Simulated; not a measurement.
# Ca3Cl7Ag2, revPBE: a self-consistent calculation at fixed positions

Program: an electronic-structure code (development build), plane waves with its own PAW datasets. The cell is a known structure type with other elements put in, then strained and with its atoms displaced. It was generated, and needn't be a real material.

## Input

Lengths are in Å, energies in eV and positions fractional. Keys for the starting density, mixing and convergence are left out.

```yaml
crystal:
  lattice:
    - [3.107226, 5.311767, -0.004135]
    - [-2.929591, 5.209209, -0.073572]
    - [0.051231, -3.57835, 9.815564]
  atoms:
    - { symbol: Ca, position: [0.122755, 0.172444, 0.438119] }
    - { symbol: Ca, position: [0.829156, 0.88596, 0.604513] }
    - { symbol: Cl, position: [0.548702, 0.607078, 0.219737] }
    - { symbol: Cl, position: [0.129489, 0.571599, 0.247607] }
    - { symbol: Cl, position: [0.526198, 0.146665, 0.228496] }
    - { symbol: Cl, position: [0.885526, 0.427747, 0.742245] }
    - { symbol: Cl, position: [0.447744, 0.392909, 0.749519] }
    - { symbol: Cl, position: [0.409239, 0.922569, 0.704959] }
    - { symbol: Cl, position: [0.573576, 0.45175, 0.529338] }
    - { symbol: Ca, position: [0.036142, 0.978305, 0.027071] }
    - { symbol: Ag, position: [0.359389, 0.312566, 0.016744] }
    - { symbol: Ag, position: [0.689977, 0.648878, 0.994292] }
kpoints:
  mp_grid: { grid: [4, 4, 2], shift: [0.0, 0.0, 0.5] }
magnetization:
  spin_polarized: false
scf:
  occupations: { method: fermi_dirac }
  lower_state_search: "off"
hamiltonian:
  pseudopotentials: { kind: paw }
  xc: revpbe
basis:
  ecutwfc: 420
```

## Result

- Free energy: -28233.4436 eV per cell, -2352.7870 eV per atom (its zero depends on the PAW datasets)
- Energy extrapolated to zero smearing: -28233.3841 eV per cell
- Valence electrons: 117
- k-points at the start of the run: 16
- Spin: not polarised

Electrons near each atom are the smooth valence density's integral over a sphere (radii in Å: Ca 1.40, Cl 1.28, Ag 1.40). The spheres may overlap, only waves up to 11 Å⁻¹ are summed, and the values aren't ionic charges.

| Atom | Electrons |
|---|---|
| Ca 1 | 8.17 |
| Ca 2 | 8.21 |
| Cl 3 | 6.20 |
| Cl 4 | 6.21 |
| Cl 5 | 6.25 |
| Cl 6 | 6.20 |
| Cl 7 | 6.20 |
| Cl 8 | 6.22 |
| Cl 9 | 6.22 |
| Ca 10 | 8.18 |
| Ag 11 | 17.92 |
| Ag 12 | 17.80 |

Long-wave Fourier components of the smooth valence density, as its integral over the cell times exp(-iG·r), in electrons:

| h k l | d, Å | Re | Im |
|---|---|---|---|
| 0 0 1 | 9.787 | 23.1 | 0.47 |
| 1 0 0 | 5.239 | -18.2 | 2.17 |
| 1 1 -1 | 5.189 | -15.9 | 3.64 |
| 0 1 0 | 5.056 | -15.1 | -6.12 |
| 1 0 -1 | 4.975 | -3.53 | -0.90 |
| 1 1 0 | 4.926 | -10.2 | -0.54 |
| 0 1 -1 | 4.908 | -10.5 | 1.02 |
| 0 0 2 | 4.893 | 19.3 | -15.9 |
| 1 0 1 | 4.329 | -20.2 | -0.67 |
| 1 1 -2 | 4.306 | -14.5 | -3.45 |
| 0 1 1 | 4.167 | -13.8 | 3.72 |
| 0 1 -2 | 3.929 | -5.08 | 0.79 |
| 1 0 -2 | 3.915 | -3.82 | -2.61 |
| 1 1 1 | 3.888 | -4.51 | 1.99 |

This state isn't known to be the ground state.
